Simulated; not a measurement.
# MoKF6Ru2, r2SCAN: a self-consistent calculation at fixed positions

Program: an electronic-structure code (development build), plane waves with its own PAW datasets. The cell is a known structure type with other elements put in, at an estimated volume. It was generated, and needn't be a real material.

## Input

Lengths are in Å, energies in eV and positions fractional. Keys for the starting density, mixing and convergence are left out.

```yaml
crystal:
  lattice:
    - [0.0, 4.054348, 4.054348]
    - [4.054348, 0.0, 4.054348]
    - [4.054348, 4.054348, 0.0]
  atoms:
    - { symbol: Mo, position: [0.0, 0.0, 0.0] }
    - { symbol: K, position: [0.5, 0.5, 0.5] }
    - { symbol: F, position: [0.765, 0.235, 0.235] }
    - { symbol: F, position: [0.235, 0.765, 0.235] }
    - { symbol: F, position: [0.235, 0.765, 0.765] }
    - { symbol: F, position: [0.765, 0.235, 0.765] }
    - { symbol: F, position: [0.235, 0.235, 0.765] }
    - { symbol: F, position: [0.765, 0.765, 0.235] }
    - { symbol: Ru, position: [0.25, 0.25, 0.25] }
    - { symbol: Ru, position: [0.75, 0.75, 0.75] }
kpoints:
  mp_grid: { grid: [4, 4, 4], shift: [0.0, 0.0, 0.0] }
magnetization:
  spin_polarized: false
scf:
  occupations: { method: fermi_dirac, width: 0.0301 }
  lower_state_search: "off"
hamiltonian:
  pseudopotentials: { kind: paw }
  xc: r2scan
basis:
  ecutwfc: 500
```

## Result

- Free energy: -23138.4382 eV per cell, -2313.8438 eV per atom (its zero depends on the PAW datasets)
- Energy extrapolated to zero smearing: -23138.4012 eV per cell
- Valence electrons: 97
- k-points at the start of the run: 8
- Spin: not polarised

Electrons near each atom are the smooth valence density's integral over a sphere (radii in Å: Mo 1.40, K 1.40, F 0.96, Ru 1.40). The spheres may overlap, only waves up to 11 Å⁻¹ are summed, and the values aren't ionic charges.

| Atom | Electrons |
|---|---|
| Mo 1 | 13.70 |
| K 2 | 8.49 |
| F 3 | 6.79 |
| F 4 | 6.79 |
| F 5 | 6.79 |
| F 6 | 6.79 |
| F 7 | 6.79 |
| F 8 | 6.79 |
| Ru 9 | 14.58 |
| Ru 10 | 14.58 |

Long-wave Fourier components of the smooth valence density, as its integral over the cell times exp(-iG·r), in electrons:

| h k l | d, Å | Re | Im |
|---|---|---|---|
| 0 0 1 | 4.682 | 7.06 | 0.00 |
| 0 1 0 | 4.682 | 7.06 | 0.00 |
| 1 0 0 | 4.682 | 7.06 | 0.00 |
| 1 1 1 | 4.682 | 7.06 | 0.00 |
| 0 1 1 | 4.054 | 4.56 | 0.00 |
| 1 0 1 | 4.054 | 4.56 | 0.00 |
| 1 1 0 | 4.054 | 4.56 | 0.00 |
| 0 1 -1 | 2.867 | 20.6 | 0.00 |
| 1 0 -1 | 2.867 | 20.6 | 0.00 |
| 1 1 2 | 2.867 | 20.6 | 0.00 |
| 1 -1 0 | 2.867 | 20.6 | 0.00 |
| 1 2 1 | 2.867 | 20.6 | 0.00 |
| 2 1 1 | 2.867 | 20.6 | 0.00 |
| 0 1 2 | 2.445 | 1.02 | 0.00 |

This state isn't known to be the ground state.
